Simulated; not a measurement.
# Pt3Zn3Ba2O4, r2SCAN: a self-consistent calculation at fixed positions

Program: an electronic-structure code (development build), plane waves with its own PAW datasets. The cell is a stack of two films. It was generated, and needn't be a real material.

## Input

Lengths are in Å, energies in eV and positions fractional. Keys for the starting density, mixing and convergence are left out.

```yaml
crystal:
  lattice:
    - [3.723443, 0.046537, 0.003604]
    - [-0.049972, -3.959282, 0.013096]
    - [0.013209, -0.044703, 13.467897]
  atoms:
    - { symbol: Pt, position: [0.607026, 0.011489, 0.078478] }
    - { symbol: Pt, position: [0.593342, 0.484078, 0.223823] }
    - { symbol: Pt, position: [0.600568, 0.984113, 0.376735] }
    - { symbol: Zn, position: [0.106444, 0.500756, 0.066501] }
    - { symbol: Zn, position: [0.055135, 0.99241, 0.217331] }
    - { symbol: Zn, position: [0.124374, 0.536238, 0.381681] }
    - { symbol: Ba, position: [0.457375, 0.767668, 0.594689] }
    - { symbol: Ba, position: [0.955173, 0.249206, 0.846269] }
    - { symbol: O, position: [0.918937, 0.224319, 0.525308] }
    - { symbol: O, position: [0.4646, 0.75901, 0.778581] }
    - { symbol: O, position: [0.879537, 0.256445, 0.638884] }
    - { symbol: O, position: [0.449373, 0.743378, 0.904775] }
kpoints:
  mp_grid: { grid: [5, 5, 2], shift: [0.0, 0.5, 0.0] }
magnetization:
  spin_polarized: false
scf:
  occupations: { method: fermi_dirac }
  lower_state_search: "off"
hamiltonian:
  pseudopotentials: { kind: paw }
  xc: r2scan
basis:
  ecutwfc: 500
```

## Result

- Free energy: -61792.0569 eV per cell, -5149.3381 eV per atom (its zero depends on the PAW datasets)
- Energy extrapolated to zero smearing: -61792.0158 eV per cell
- Valence electrons: 134
- k-points at the start of the run: 26
- Spin: not polarised

Electrons near each atom are the smooth valence density's integral over a sphere (radii in Å: Pt 1.40, Zn 1.40, Ba 1.40, O 0.95). The spheres may overlap, only waves up to 11 Å⁻¹ are summed, and the values aren't ionic charges.

| Atom | Electrons |
|---|---|
| Pt 1 | 16.99 |
| Pt 2 | 17.02 |
| Pt 3 | 16.96 |
| Zn 4 | 11.21 |
| Zn 5 | 11.41 |
| Zn 6 | 11.26 |
| Ba 7 | 7.45 |
| Ba 8 | 7.38 |
| O 9 | 5.59 |
| O 10 | 5.54 |
| O 11 | 5.64 |
| O 12 | 5.48 |

Long-wave Fourier components of the smooth valence density, as its integral over the cell times exp(-iG·r), in electrons:

| h k l | d, Å | Re | Im |
|---|---|---|---|
| 0 0 1 | 13.468 | 4.13 | -34.4 |
| 0 0 2 | 6.734 | -6.56 | -4.18 |
| 0 0 3 | 4.489 | -0.61 | -8.55 |
| 0 1 0 | 3.958 | 5.28 | 1.86 |
| 0 1 1 | 3.804 | -1.87 | 1.55 |
| 0 1 -1 | 3.791 | -0.35 | 3.90 |
| 1 0 0 | 3.723 | -10.2 | 10.5 |
| 1 0 1 | 3.590 | 0.17 | 0.99 |
| 1 0 -1 | 3.586 | -9.13 | -5.99 |
| 0 1 2 | 3.422 | -4.68 | -3.12 |
| 0 1 -2 | 3.402 | 12.5 | -2.45 |
| 0 0 4 | 3.367 | -17.5 | -10.6 |
| 1 0 2 | 3.261 | 10.5 | -6.26 |
| 1 0 -2 | 3.255 | -1.13 | 1.88 |

This state isn't known to be the ground state.
